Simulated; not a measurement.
# Cl2Gd2C, a composed functional: a self-consistent calculation at fixed positions

Program: an electronic-structure code (development build), plane waves with its own PAW datasets. The cell is strained, with displaced atoms. It was generated, and needn't be a real material.

## Input

Lengths are in Å, energies in eV and positions fractional. Keys for the starting density, mixing and convergence are left out.

```yaml
crystal:
  lattice:
    - [1.894212, 3.338787, 0.017129]
    - [-1.901913, 3.343232, 0.052389]
    - [-0.088629, 0.100886, 9.714598]
  atoms:
    - { symbol: Cl, position: [0.330331, 0.32656, 0.830341] }
    - { symbol: Cl, position: [0.630399, 0.689495, 0.175937] }
    - { symbol: Gd, position: [0.336036, 0.357614, 0.354266] }
    - { symbol: Gd, position: [0.68698, 0.639542, 0.63803] }
    - { symbol: C, position: [0.993893, 0.003927, 0.513374] }
kpoints:
  mp_grid: { grid: [6, 5, 2], shift: [0.5, 0.5, 0.0] }
magnetization:
  spin_polarized: false
scf:
  occupations: { method: gaussian, width: 0.0717 }
  lower_state_search: standard
hamiltonian:
  pseudopotentials: { kind: paw }
  xc: { exchange: r2scan, correlation: pbesol }
basis:
  ecutwfc: 500
```

## Result

- Free energy: -21132.4824 eV per cell, -4226.4965 eV per atom (its zero depends on the PAW datasets)
- Energy extrapolated to zero smearing: -21132.4795 eV per cell
- Valence electrons: 54
- k-points at the start of the run: 30
- Spin: not polarised

Electrons near each atom are the smooth valence density's integral over a sphere (radii in Å: Cl 1.28, Gd 1.40, C 1.06). The spheres may overlap, only waves up to 11 Å⁻¹ are summed, and the values aren't ionic charges.

| Atom | Electrons |
|---|---|
| Cl 1 | 6.25 |
| Cl 2 | 6.28 |
| Gd 3 | 15.78 |
| Gd 4 | 15.80 |
| C 5 | 3.60 |

Long-wave Fourier components of the smooth valence density, as its integral over the cell times exp(-iG·r), in electrons:

| h k l | d, Å | Re | Im |
|---|---|---|---|
| 0 0 1 | 9.712 | -18.8 | -0.26 |
| 0 0 2 | 4.856 | -8.50 | -0.57 |
| 1 1 0 | 3.341 | -10.3 | 0.36 |
| 0 1 0 | 3.303 | -14.9 | -0.06 |
| 1 0 0 | 3.297 | -12.0 | 0.24 |
| 0 0 3 | 3.237 | 9.59 | 2.58 |
| 1 1 1 | 3.179 | 10.9 | -1.06 |
| 0 1 1 | 3.152 | -2.47 | -0.14 |
| 1 1 -1 | 3.139 | -8.40 | 0.97 |
| 1 0 -1 | 3.128 | 11.2 | -3.45 |
| 1 0 1 | 3.117 | -8.16 | 0.93 |
| 0 1 -1 | 3.103 | 11.6 | -0.27 |
| 1 1 2 | 2.779 | -16.4 | -0.21 |
| 0 1 2 | 2.765 | 25.7 | -0.01 |

This state isn't known to be the ground state.
